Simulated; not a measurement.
# DyC2Co, r2SCAN +U: a self-consistent calculation at fixed positions

Program: an electronic-structure code (development build), plane waves with its own PAW datasets. The cell is a known structure type with other elements put in, then strained and with its atoms displaced. It was generated, and needn't be a real material.

## Input

Lengths are in Å, energies in eV and positions fractional. Keys for the starting density, mixing and convergence are left out.

```yaml
crystal:
  lattice:
    - [-3.460512, 0.091501, -0.035766]
    - [0.08813, -2.364622, 3.089546]
    - [-0.027534, 2.225012, 2.985383]
  atoms:
    - { symbol: Dy, position: [0.98028, 0.981212, 0.974722] }
    - { symbol: C, position: [0.553343, 0.116669, 0.497093] }
    - { symbol: C, position: [0.454502, 0.464366, 0.142212] }
    - { symbol: Co, position: [0.490386, 0.626728, 0.586671] }
kpoints:
  mp_grid: { grid: [5, 5, 5], shift: [0.0, 0.0, 0.5] }
magnetization:
  spin_polarized: false
scf:
  occupations: { method: fermi_dirac }
hamiltonian:
  pseudopotentials: { kind: paw }
  xc: r2scan
  hubbard:
    projectors: atomic
    sites:
      - { species: Co, l: d, u_eff: 2.12 }
      - { species: Dy, l: f, u_eff: 5.04 }
basis:
  ecutwfc: 500
```

## Result

- Free energy: -16244.9953 eV per cell, -4061.2488 eV per atom (its zero depends on the PAW datasets)
- Energy extrapolated to zero smearing: -16244.9425 eV per cell
- Valence electrons: 45
- k-points at the start of the run: 63
- Spin: not polarised

Electrons near each atom are the smooth valence density's integral over a sphere (radii in Å: Dy 1.40, C 1.06, Co 1.39). The spheres may overlap, only waves up to 11 Å⁻¹ are summed, and the values aren't ionic charges.

| Atom | Electrons |
|---|---|
| Dy 1 | 18.04 |
| C 2 | 3.94 |
| C 3 | 3.83 |
| Co 4 | 17.62 |

Eigenvalues of the Hubbard occupation matrices (for one spin):

- Dy 1 4f: 0.01 0.01 0.73 0.99 1.00 1.00 1.00
- Co 4 3d: 0.70 0.82 0.86 0.88 0.92

Long-wave Fourier components of the smooth valence density, as its integral over the cell times exp(-iG·r), in electrons:

| h k l | d, Å | Re | Im |
|---|---|---|---|
| 0 1 0 | 3.738 | 4.05 | 9.21 |
| 0 0 1 | 3.580 | 1.24 | 7.19 |
| 1 0 0 | 3.457 | -4.78 | 1.05 |
| 0 1 1 | 3.035 | 11.5 | -5.91 |
| 1 -1 0 | 2.608 | 19.0 | 8.33 |
| 1 0 1 | 2.523 | 20.8 | -1.85 |
| 1 1 0 | 2.473 | 19.5 | -2.56 |
| 1 0 -1 | 2.452 | 21.0 | 3.75 |
| 1 -1 -1 | 2.302 | 10.6 | -10.2 |
| 0 1 -1 | 2.291 | 18.4 | -3.48 |
| 1 1 1 | 2.260 | 8.24 | 12.1 |
| 1 -1 1 | 1.956 | 1.28 | -1.93 |
| 0 2 1 | 1.882 | 13.0 | 11.2 |
| 0 2 0 | 1.869 | 8.44 | -7.78 |

This state isn't known to be the ground state.
